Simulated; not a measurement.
# Co2P2, PBEsol: a self-consistent calculation at fixed positions

Program: an electronic-structure code (development build), plane waves with its own PAW datasets. The cell is a known structure type with other elements put in, at an estimated volume. It was generated, and needn't be a real material.

## Input

Lengths are in Å, energies in eV and positions fractional. Keys for the starting density, mixing and convergence are left out.

```yaml
crystal:
  lattice:
    - [4.85130069, 2.42565034, 2.42565034]
    - [2.42565034, 4.85130069, 2.42565034]
    - [2.42565034, 2.42565034, 4.85130069]
  atoms:
    - { symbol: Co, position: [0.0, 0.0, 0.0], spin: 4.0 }
    - { symbol: Co, position: [0.5, 0.5, 0.5], spin: 4.0 }
    - { symbol: P, position: [0.25, 0.25, 0.25] }
    - { symbol: P, position: [0.75, 0.75, 0.75] }
kpoints:
  mp_grid: { grid: [6, 6, 6], shift: [0.0, 0.0, 0.0] }
magnetization:
  spin_polarized: true
scf:
  occupations: { method: fermi_dirac }
hamiltonian:
  pseudopotentials: { kind: paw }
  xc: pbesol
basis:
  ecutwfc: 420
```

## Result

- Free energy: -11665.8070 eV per cell, -2916.4518 eV per atom (its zero depends on the PAW datasets)
- Energy extrapolated to zero smearing: -11665.7143 eV per cell
- Valence electrons: 44
- k-points at the start of the run: 32
- Spin: collinear
- Total spin moment of the cell: about 0.7 μB

Electrons near each atom are the smooth valence density's integral over a sphere (radii in Å: Co 1.39, P 1.39). The spheres may overlap, only waves up to 11 Å⁻¹ are summed, and the values aren't ionic charges. The spin moments are the program's own, from other spheres that don't overlap.

| Atom | Electrons | Spin moment, μB |
|---|---|---|
| Co 1 | 16.74 | 0.34 |
| Co 2 | 16.74 | 0.34 |
| P 3 | 4.62 | 0.01 |
| P 4 | 4.62 | 0.01 |

Long-wave Fourier components of the smooth valence density, as its integral over the cell times exp(-iG·r), in electrons:

| h k l | d, Å | Re | Im |
|---|---|---|---|
| 0 1 1 | 2.801 | 21.4 | 0.00 |
| 1 0 1 | 2.801 | 21.4 | 0.00 |
| 1 1 0 | 2.801 | 21.4 | 0.00 |
| 2 2 2 | 2.801 | 21.4 | 0.00 |
| 1 1 2 | 2.426 | 23.9 | 0.00 |
| 1 2 1 | 2.426 | 23.9 | 0.00 |
| 2 1 1 | 2.426 | 23.9 | 0.00 |
| 0 1 -1 | 1.715 | 16.5 | 0.00 |
| 1 0 -1 | 1.715 | 16.5 | 0.00 |
| 1 -1 0 | 1.715 | 16.5 | 0.00 |
| 2 3 3 | 1.715 | 16.5 | 0.00 |
| 3 2 3 | 1.715 | 16.5 | 0.00 |
| 3 3 2 | 1.715 | 16.5 | 0.00 |
| 0 0 2 | 1.463 | 14.1 | 0.00 |

This state isn't known to be the ground state.
